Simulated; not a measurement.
# Ca2Cu2O3, revPBE with spin-orbit coupling: a self-consistent calculation at fixed positions

Program: an electronic-structure code (development build), plane waves with its own PAW datasets. The cell is a crystal's, with a point defect. It was generated, and needn't be a real material.

## Input

Lengths are in Å, energies in eV and positions fractional. Keys for the starting density, mixing and convergence are left out.

```yaml
crystal:
  lattice:
    - [3.375381, -0.019357, 0.031546]
    - [1.732015, -8.152045, -0.040323]
    - [-0.034696, -0.026945, -3.687858]
  atoms:
    - { symbol: Ca, position: [0.324491, 0.337519, 0.757325] }
    - { symbol: Ca, position: [0.71852, 0.655656, 0.246181] }
    - { symbol: Cu, position: [0.056617, 0.871597, 0.717275], spin: 1, spin_axis: [-0.00941, -0.00731, -0.99993] }
    - { symbol: Cu, position: [0.957319, 0.13004, 0.225555], spin: 1, spin_axis: [-0.00941, -0.00731, -0.99993] }
    - { symbol: O, position: [0.047691, 0.873336, 0.241993] }
    - { symbol: O, position: [0.221114, 0.650472, 0.797272] }
    - { symbol: O, position: [0.829338, 0.334868, 0.239146] }
kpoints:
  mp_grid: { grid: [6, 3, 5], shift: [0.0, 0.0, 0.5] }
magnetization:
  noncollinear: true
  spin_orbit: true
scf:
  occupations: { method: fermi_dirac }
hamiltonian:
  pseudopotentials: { kind: paw_fr }
  xc: revpbe
total_charge: -2
basis:
  ecutwfc: 420
```

## Result

- Free energy: -18585.1573 eV per cell, -2655.0225 eV per atom (its zero depends on the PAW datasets)
- Energy extrapolated to zero smearing: -18585.1058 eV per cell
- Valence electrons: 78
- k-points at the start of the run: 90
- Spin: spinor wavefunctions, with every site's spin moment under 0.01 μB

Electrons near each atom are the smooth valence density's integral over a sphere (radii in Å: Ca 1.40, Cu 1.40, O 0.95). The spheres may overlap, only waves up to 11 Å⁻¹ are summed, and the values aren't ionic charges.

| Atom | Electrons |
|---|---|
| Ca 1 | 8.77 |
| Ca 2 | 8.81 |
| Cu 3 | 19.81 |
| Cu 4 | 19.46 |
| O 5 | 5.83 |
| O 6 | 5.76 |
| O 7 | 5.83 |

Long-wave Fourier components of the smooth valence density, as its integral over the cell times exp(-iG·r), in electrons:

| h k l | d, Å | Re | Im |
|---|---|---|---|
| 0 1 0 | 8.141 | 13.1 | 3.49 |
| 0 2 0 | 4.071 | -11.7 | 4.37 |
| 0 0 1 | 3.687 | 1.76 | -5.20 |
| 0 1 1 | 3.377 | -17.4 | -6.38 |
| 0 1 -1 | 3.341 | 14.1 | 0.28 |
| 1 1 0 | 3.312 | 28.9 | 1.21 |
| 1 0 0 | 3.297 | 32.4 | -2.65 |
| 1 2 0 | 2.881 | 10.5 | 3.43 |
| 1 -1 0 | 2.851 | 16.3 | -4.28 |
| 0 2 1 | 2.752 | -25.8 | -4.77 |
| 0 3 0 | 2.714 | -5.83 | 4.85 |
| 0 2 -1 | 2.713 | 24.2 | -6.47 |
| 1 0 -1 | 2.484 | -23.0 | 6.94 |
| 1 1 -1 | 2.483 | 24.2 | -0.02 |

This state isn't known to be the ground state.
